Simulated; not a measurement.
# O8K4As4, r2SCAN: a self-consistent calculation at fixed positions

Program: an electronic-structure code (development build), plane waves with its own PAW datasets. The cell is a slab in vacuum. It was generated, and needn't be a real material.

## Input

Lengths are in Å, energies in eV and positions fractional. Keys for the starting density, mixing and convergence are left out.

```yaml
crystal:
  lattice:
    - [5.524686, 0.0, 0.0]
    - [-0.001429, 7.30464, 0.0]
    - [0.0, 0.0, 20.613121]
  atoms:
    - { symbol: O, position: [0.288446, 0.275072, 0.023684] }
    - { symbol: O, position: [0.759721, 0.712924, 0.345623] }
    - { symbol: O, position: [0.763288, 0.27348, 0.169495] }
    - { symbol: O, position: [0.269706, 0.709941, 0.206912] }
    - { symbol: K, position: [0.270949, 0.348234, 0.149341] }
    - { symbol: K, position: [0.730696, 0.632813, 0.217015] }
    - { symbol: K, position: [0.743886, 0.354328, 0.046784] }
    - { symbol: K, position: [0.24313, 0.612416, 0.333197] }
    - { symbol: O, position: [0.016867, 0.269573, 0.268705] }
    - { symbol: O, position: [0.53862, 0.775819, 0.086916] }
    - { symbol: O, position: [0.029817, 0.742232, 0.089088] }
    - { symbol: O, position: [0.514484, 0.241809, 0.27398] }
    - { symbol: As, position: [0.234115, 0.150481, 0.326075] }
    - { symbol: As, position: [0.791937, 0.855038, 0.043822] }
    - { symbol: As, position: [0.775418, 0.126952, 0.239509] }
    - { symbol: As, position: [0.239996, 0.841058, 0.146884] }
kpoints:
  mp_grid: { grid: [3, 3, 1], shift: [0.5, 0.0, 0.0] }
magnetization:
  spin_polarized: false
scf:
  occupations: { method: fermi_dirac }
  lower_state_search: "off"
hamiltonian:
  pseudopotentials: { kind: paw }
  xc: r2scan
basis:
  ecutwfc: 500
```

## Result

- Free energy: -30169.5879 eV per cell, -1885.5992 eV per atom (its zero depends on the PAW datasets)
- Energy extrapolated to zero smearing: -30169.2969 eV per cell
- Valence electrons: 144
- k-points at the start of the run: 5
- Spin: not polarised

Electrons near each atom are the smooth valence density's integral over a sphere (radii in Å: O 0.95, K 1.40, As 1.40). The spheres may overlap, only waves up to 11 Å⁻¹ are summed, and the values aren't ionic charges.

| Atom | Electrons |
|---|---|
| O 1 | 5.35 |
| O 2 | 5.34 |
| O 3 | 5.68 |
| O 4 | 5.89 |
| K 5 | 7.85 |
| K 6 | 7.85 |
| K 7 | 7.84 |
| K 8 | 7.81 |
| O 9 | 5.74 |
| O 10 | 5.69 |
| O 11 | 5.78 |
| O 12 | 5.68 |
| As 13 | 14.01 |
| As 14 | 14.57 |
| As 15 | 15.06 |
| As 16 | 15.40 |

Long-wave Fourier components of the smooth valence density, as its integral over the cell times exp(-iG·r), in electrons:

| h k l | d, Å | Re | Im |
|---|---|---|---|
| 0 0 1 | 20.613 | 44.0 | -105 |
| 0 0 2 | 10.307 | -32.3 | -31.8 |
| 0 1 0 | 7.305 | 8.39 | -0.71 |
| 0 1 1 | 6.885 | -1.74 | 5.41 |
| 0 1 -1 | 6.885 | 9.20 | 17.2 |
| 0 0 3 | 6.871 | 12.8 | -2.39 |
| 0 1 2 | 5.960 | 14.7 | 14.9 |
| 0 1 -2 | 5.960 | -18.0 | 19.7 |
| 1 0 0 | 5.525 | 4.44 | -0.13 |
| 1 0 1 | 5.336 | -4.06 | 7.83 |
| 1 0 -1 | 5.336 | 5.52 | 14.2 |
| 0 0 4 | 5.153 | 4.63 | -28.2 |
| 0 1 3 | 5.005 | 29.7 | -10.2 |
| 0 1 -3 | 5.005 | -24.5 | -12.0 |

This state isn't known to be the ground state.
